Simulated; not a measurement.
# In2Br6, r2SCAN: a self-consistent calculation at fixed positions

Program: an electronic-structure code (development build), plane waves with its own PAW datasets. The cell is strained, with displaced atoms. It was generated, and needn't be a real material.

## Input

Lengths are in Å, energies in eV and positions fractional. Keys for the starting density, mixing and convergence are left out.

```yaml
crystal:
  lattice:
    - [6.456795, -0.069086, -0.067486]
    - [3.288902, -5.821822, -0.00994]
    - [2.160641, 0.003213, -6.121855]
  atoms:
    - { symbol: In, position: [0.158781, 0.638786, 0.978027] }
    - { symbol: In, position: [0.817889, 0.356495, 0.016068] }
    - { symbol: Br, position: [0.232346, 0.041045, 0.77646] }
    - { symbol: Br, position: [0.765939, 0.008526, 0.236921] }
    - { symbol: Br, position: [0.871673, 0.653715, 0.813648] }
    - { symbol: Br, position: [0.436356, 0.631772, 0.220536] }
    - { symbol: Br, position: [0.040385, 0.376431, 0.233141] }
    - { symbol: Br, position: [0.589769, 0.366957, 0.740017] }
kpoints:
  mp_grid: { grid: [4, 3, 3], shift: [0.5, 0.5, 0.0] }
magnetization:
  spin_polarized: false
scf:
  occupations: { method: fermi_dirac }
  lower_state_search: "off"
hamiltonian:
  pseudopotentials: { kind: paw }
  xc: r2scan
basis:
  ecutwfc: 500
```

## Result

- Free energy: -27985.6023 eV per cell, -3498.2003 eV per atom (its zero depends on the PAW datasets)
- Energy extrapolated to zero smearing: -27985.6023 eV per cell
- Valence electrons: 68
- k-points at the start of the run: 18
- Spin: not polarised

Electrons near each atom are the smooth valence density's integral over a sphere (radii in Å: In 1.40, Br 1.40). The spheres may overlap, only waves up to 11 Å⁻¹ are summed, and the values aren't ionic charges.

| Atom | Electrons |
|---|---|
| In 1 | 11.54 |
| In 2 | 11.95 |
| Br 3 | 6.14 |
| Br 4 | 6.14 |
| Br 5 | 6.41 |
| Br 6 | 6.32 |
| Br 7 | 6.34 |
| Br 8 | 6.19 |

Long-wave Fourier components of the smooth valence density, as the integral over the cell of the density times exp(-iG·r), in electrons:

| h k l | d, Å | Re | Im |
|---|---|---|---|
| 0 0 1 | 6.099 | 26.6 | -0.02 |
| 0 1 0 | 5.786 | -17.1 | -1.32 |
| 1 1 0 | 5.423 | 8.00 | -1.95 |
| 1 0 0 | 5.322 | 10.5 | 3.97 |
| 1 1 1 | 4.845 | 6.65 | -1.70 |
| 1 0 1 | 4.800 | 13.7 | 0.19 |
| 0 1 -1 | 4.216 | -11.7 | 1.06 |
| 0 1 1 | 4.180 | -13.1 | 1.82 |
| 1 1 -1 | 3.554 | 4.35 | 0.93 |
| 1 0 -1 | 3.514 | 6.68 | 1.56 |
| 1 2 0 | 3.289 | -16.1 | -0.97 |
| 1 -1 0 | 3.222 | -13.5 | -1.29 |
| 2 1 1 | 3.185 | 13.3 | 2.61 |
| 1 2 1 | 3.138 | 3.36 | -3.88 |

This state isn't known to be the ground state.
